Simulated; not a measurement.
# BaRh2Pb2, PBEsol: a self-consistent calculation at fixed positions

Program: an electronic-structure code (development build), plane waves with its own PAW datasets. The cell is a known structure type with other elements put in, at an estimated volume. It was generated, and needn't be a real material.

## Input

Lengths are in Å, energies in eV and positions fractional. Keys for the starting density, mixing and convergence are left out.

```yaml
crystal:
  lattice:
    - [4.44076053, 0.0, 0.0]
    - [-2.22037977, 3.8458134, 0.0]
    - [0.0, 0.0, 7.2838187]
  atoms:
    - { symbol: Ba, position: [0.0, 0.0, 0.0] }
    - { symbol: Rh, position: [0.3333, 0.6667, 0.6225], spin: 1, spin_axis: [0.03495, -0.84871, 0.52771] }
    - { symbol: Rh, position: [0.6667, 0.3333, 0.3775], spin: 1, spin_axis: [0.46759, 0.76063, 0.45034] }
    - { symbol: Pb, position: [0.3333, 0.6667, 0.2529] }
    - { symbol: Pb, position: [0.6667, 0.3333, 0.7471] }
kpoints:
  mp_grid: { grid: [5, 5, 3], shift: [0.0, 0.0, 0.0] }
magnetization:
  noncollinear: true
  spin_orbit: false
scf:
  occupations: { method: fermi_dirac }
hamiltonian:
  pseudopotentials: { kind: paw }
  xc: pbesol
basis:
  ecutwfc: 420
```

## Result

- Free energy: -42049.3685 eV per cell, -8409.8737 eV per atom (its zero depends on the PAW datasets)
- Energy extrapolated to zero smearing: -42049.3276 eV per cell
- Valence electrons: 72
- k-points at the start of the run: 24
- Spin: spinor wavefunctions, with every site's spin moment under 0.01 μB

Electrons near each atom are the smooth valence density's integral over a sphere (radii in Å: Ba 1.40, Rh 1.40, Pb 1.40). The spheres may overlap, only waves up to 11 Å⁻¹ are summed, and the values aren't ionic charges.

| Atom | Electrons |
|---|---|
| Ba 1 | 7.52 |
| Rh 2 | 16.15 |
| Rh 3 | 16.15 |
| Pb 4 | 12.29 |
| Pb 5 | 12.29 |

Long-wave Fourier components of the smooth valence density, as its integral over the cell times exp(-iG·r), in electrons:

| h k l | d, Å | Re | Im |
|---|---|---|---|
| 0 0 1 | 7.284 | -14.8 | 0.00 |
| 0 1 0 | 3.846 | -17.0 | 0.00 |
| 1 0 0 | 3.846 | -17.0 | 0.00 |
| 1 -1 0 | 3.846 | -17.0 | 0.00 |
| 0 0 2 | 3.642 | -12.5 | 0.00 |
| 0 1 1 | 3.401 | 13.1 | 0.00 |
| 0 1 -1 | 3.401 | 12.4 | 0.00 |
| 1 0 1 | 3.401 | 12.4 | 0.00 |
| 1 0 -1 | 3.401 | 13.1 | 0.00 |
| 1 -1 1 | 3.401 | 13.1 | 0.00 |
| 1 -1 -1 | 3.401 | 12.4 | 0.00 |
| 0 1 2 | 2.644 | 24.9 | 0.00 |
| 0 1 -2 | 2.644 | -7.27 | 0.00 |
| 1 0 2 | 2.644 | -7.27 | 0.00 |

This state isn't known to be the ground state.
